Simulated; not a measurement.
# SnNbRh, HSE06: a self-consistent calculation at fixed positions

Program: an electronic-structure code (development build), plane waves with its own PAW datasets. The cell is strained, with displaced atoms. It was generated, and needn't be a real material.

## Input

Lengths are in Å, energies in eV and positions fractional. Keys for the starting density, mixing and convergence are left out.

```yaml
crystal:
  lattice:
    - [-0.016493, 3.09122, 3.015437]
    - [3.015042, 0.031624, 2.96732]
    - [3.039595, 3.067656, 0.00707]
  atoms:
    - { symbol: Sn, position: [0.200568, 0.266396, 0.252649] }
    - { symbol: Nb, position: [0.962287, 0.039057, 0.974463], spin: 1.0 }
    - { symbol: Rh, position: [0.495543, 0.483139, 0.547244], spin: 1.0 }
kpoints:
  mp_grid: { grid: [3, 3, 3], shift: [0, 0, 0] }
magnetization:
  spin_polarized: true
scf:
  occupations: { method: fermi_dirac }
hamiltonian:
  pseudopotentials: { kind: paw }
  xc: hse06
basis:
  ecutwfc: 420
```

## Result

The hybrid ran on the mesh above. Its free energy and density were then corrected to a 5×5×5 mesh, by adding the change that a PBE run showed between the two meshes.

- Free energy: -16986.0664 eV per cell, -5662.0221 eV per atom (its zero depends on the PAW datasets)
- Valence electrons: 44
- k-points at the start of the run: 14
- Spin: collinear
- Total spin moment of the cell: about 0.2 μB

Electrons near each atom are the smooth valence density's integral over a sphere (radii in Å: Sn 1.40, Nb 1.40, Rh 1.40). The spheres may overlap, only waves up to 11 Å⁻¹ are summed, and the values aren't ionic charges. The spin moments are the program's own, from other spheres that don't overlap.

| Atom | Electrons | Spin moment, μB |
|---|---|---|
| Sn 1 | 13.01 | 0.00 |
| Nb 2 | 11.37 | 0.11 |
| Rh 3 | 16.52 | 0.02 |

Long-wave Fourier components of the smooth valence density, as the integral over the cell of the density times exp(-iG·r), in electrons:

| h k l | d, Å | Re | Im |
|---|---|---|---|
| 1 0 0 | 3.531 | -1.64 | -7.28 |
| 1 1 1 | 3.505 | -5.92 | 12.2 |
| 0 0 1 | 3.495 | -3.99 | -4.34 |
| 0 1 0 | 3.457 | -5.32 | -12.2 |
| 1 0 1 | 3.063 | 8.84 | -2.70 |
| 0 1 1 | 3.035 | 9.18 | -1.64 |
| 1 1 0 | 2.987 | 9.26 | -0.32 |
| 1 1 2 | 2.159 | 16.3 | -1.02 |
| 2 1 1 | 2.159 | 16.4 | 3.38 |
| 1 -1 0 | 2.153 | 16.4 | 3.70 |
| 1 0 -1 | 2.144 | 16.5 | 4.51 |
| 0 1 -1 | 2.119 | 16.0 | 0.75 |
| 1 2 1 | 2.115 | 16.9 | -0.31 |
| 2 0 1 | 1.852 | -5.70 | 7.02 |

This state isn't known to be the ground state. The atoms' spin moments are those before the correction to the finer mesh.
